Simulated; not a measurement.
# Zn16O15, PBE: a self-consistent calculation at fixed positions

Program: an electronic-structure code (development build), plane waves with its own PAW datasets. The cell is a crystal's, with a point defect. It was generated, and needn't be a real material.

## Input

Lengths are in Å, energies in eV and positions fractional. Keys for the starting density, mixing and convergence are left out.

```yaml
crystal:
  lattice:
    - [6.56222626, 0.0, 0.0]
    - [-3.28111313, 5.68305464, 0.0]
    - [0.0, 0.0, 10.5979954]
  atoms:
    - { symbol: Zn, position: [0.166666667, 0.833333333, 0.0] }
    - { symbol: Zn, position: [0.166666667, 0.833333333, 0.5] }
    - { symbol: Zn, position: [0.166666667, 0.333333333, 0.0], spin: 0.25 }
    - { symbol: Zn, position: [0.166666667, 0.333333333, 0.5] }
    - { symbol: Zn, position: [0.666666667, 0.833333333, 0.0], spin: 0.25 }
    - { symbol: Zn, position: [0.666666667, 0.833333333, 0.5] }
    - { symbol: Zn, position: [0.666666667, 0.333333333, 0.0], spin: 0.25 }
    - { symbol: Zn, position: [0.666666667, 0.333333333, 0.5] }
    - { symbol: Zn, position: [0.333333333, 0.666666667, 0.25] }
    - { symbol: Zn, position: [0.333333333, 0.666666667, 0.75] }
    - { symbol: Zn, position: [0.333333333, 0.166666667, 0.25] }
    - { symbol: Zn, position: [0.333333333, 0.166666667, 0.75] }
    - { symbol: Zn, position: [0.833333333, 0.666666667, 0.25] }
    - { symbol: Zn, position: [0.833333333, 0.666666667, 0.75] }
    - { symbol: Zn, position: [0.833333333, 0.166666667, 0.25] }
    - { symbol: Zn, position: [0.833333333, 0.166666667, 0.75], spin: 0.25 }
    - { symbol: O, position: [0.166666667, 0.833333333, 0.1895] }
    - { symbol: O, position: [0.166666667, 0.833333333, 0.6895] }
    - { symbol: O, position: [0.166666667, 0.333333333, 0.1895] }
    - { symbol: O, position: [0.166666667, 0.333333333, 0.6895] }
    - { symbol: O, position: [0.666666667, 0.833333333, 0.1895] }
    - { symbol: O, position: [0.666666667, 0.833333333, 0.6895] }
    - { symbol: O, position: [0.666666667, 0.333333333, 0.1895] }
    - { symbol: O, position: [0.666666667, 0.333333333, 0.6895] }
    - { symbol: O, position: [0.333333333, 0.666666667, 0.4395] }
    - { symbol: O, position: [0.333333333, 0.666666667, 0.9395] }
    - { symbol: O, position: [0.333333333, 0.166666667, 0.4395] }
    - { symbol: O, position: [0.333333333, 0.166666667, 0.9395] }
    - { symbol: O, position: [0.833333333, 0.666666667, 0.4395] }
    - { symbol: O, position: [0.833333333, 0.666666667, 0.9395] }
    - { symbol: O, position: [0.833333333, 0.166666667, 0.4395] }
kpoints:
  mp_grid: { grid: [3, 3, 2], shift: [0.0, 0.0, 0.0] }
magnetization:
  spin_polarized: true
scf:
  occupations: { method: fermi_dirac }
hamiltonian:
  pseudopotentials: { kind: paw }
  xc: pbe
basis:
  ecutwfc: 420
total_charge: 1
```

## Result

- Free energy: -61627.9068 eV per cell, -1987.9970 eV per atom (its zero depends on the PAW datasets)
- Energy extrapolated to zero smearing: -61627.8508 eV per cell
- Valence electrons: 281
- k-points at the start of the run: 6
- Spin: collinear, with every site's spin moment under 0.01 μB

Electrons near each atom are the smooth valence density's integral over a sphere (radii in Å: Zn 1.40, O 0.95). The spheres may overlap, only waves up to 11 Å⁻¹ are summed, and the values aren't ionic charges.

| Atom | Electrons |
|---|---|
| Zn 1 | 11.64 |
| Zn 2 | 11.64 |
| Zn 3 | 11.39 |
| Zn 4 | 11.64 |
| Zn 5 | 11.39 |
| Zn 6 | 11.64 |
| Zn 7 | 11.39 |
| Zn 8 | 11.64 |
| Zn 9 | 11.64 |
| Zn 10 | 11.65 |
| Zn 11 | 11.64 |
| Zn 12 | 11.65 |
| Zn 13 | 11.64 |
| Zn 14 | 11.65 |
| Zn 15 | 11.64 |
| Zn 16 | 11.41 |
| O 17 | 5.68 |
| O 18 | 5.68 |
| O 19 | 5.67 |
| O 20 | 5.67 |
| O 21 | 5.67 |
| O 22 | 5.67 |
| O 23 | 5.67 |
| O 24 | 5.67 |
| O 25 | 5.68 |
| O 26 | 5.67 |
| O 27 | 5.68 |
| O 28 | 5.67 |
| O 29 | 5.68 |
| O 30 | 5.67 |
| O 31 | 5.68 |

Long-wave Fourier components of the smooth valence density, as its integral over the cell times exp(-iG·r), in electrons:

| h k l | d, Å | Re | Im |
|---|---|---|---|
| 0 0 1 | 10.598 | -5.59 | -2.23 |
| 1 0 0 | 5.683 | -2.77 | -4.93 |
| 0 1 0 | 5.683 | -2.77 | 4.93 |
| 1 -1 0 | 5.683 | 2.77 | -4.93 |
| 0 0 2 | 5.299 | -4.09 | -3.83 |
| 1 0 1 | 5.008 | -0.74 | -5.46 |
| 1 0 -1 | 5.008 | -4.32 | -3.39 |
| 0 1 1 | 5.008 | -4.32 | 3.39 |
| 0 1 -1 | 5.008 | -0.74 | 5.46 |
| 1 -1 1 | 5.008 | 4.32 | -3.39 |
| 1 -1 -1 | 5.008 | 0.74 | -5.46 |
| 0 1 2 | 3.876 | -4.85 | 1.40 |
| 0 1 -2 | 3.876 | 1.20 | 4.97 |
| 1 0 2 | 3.876 | 1.20 | -4.97 |

This state isn't known to be the ground state.
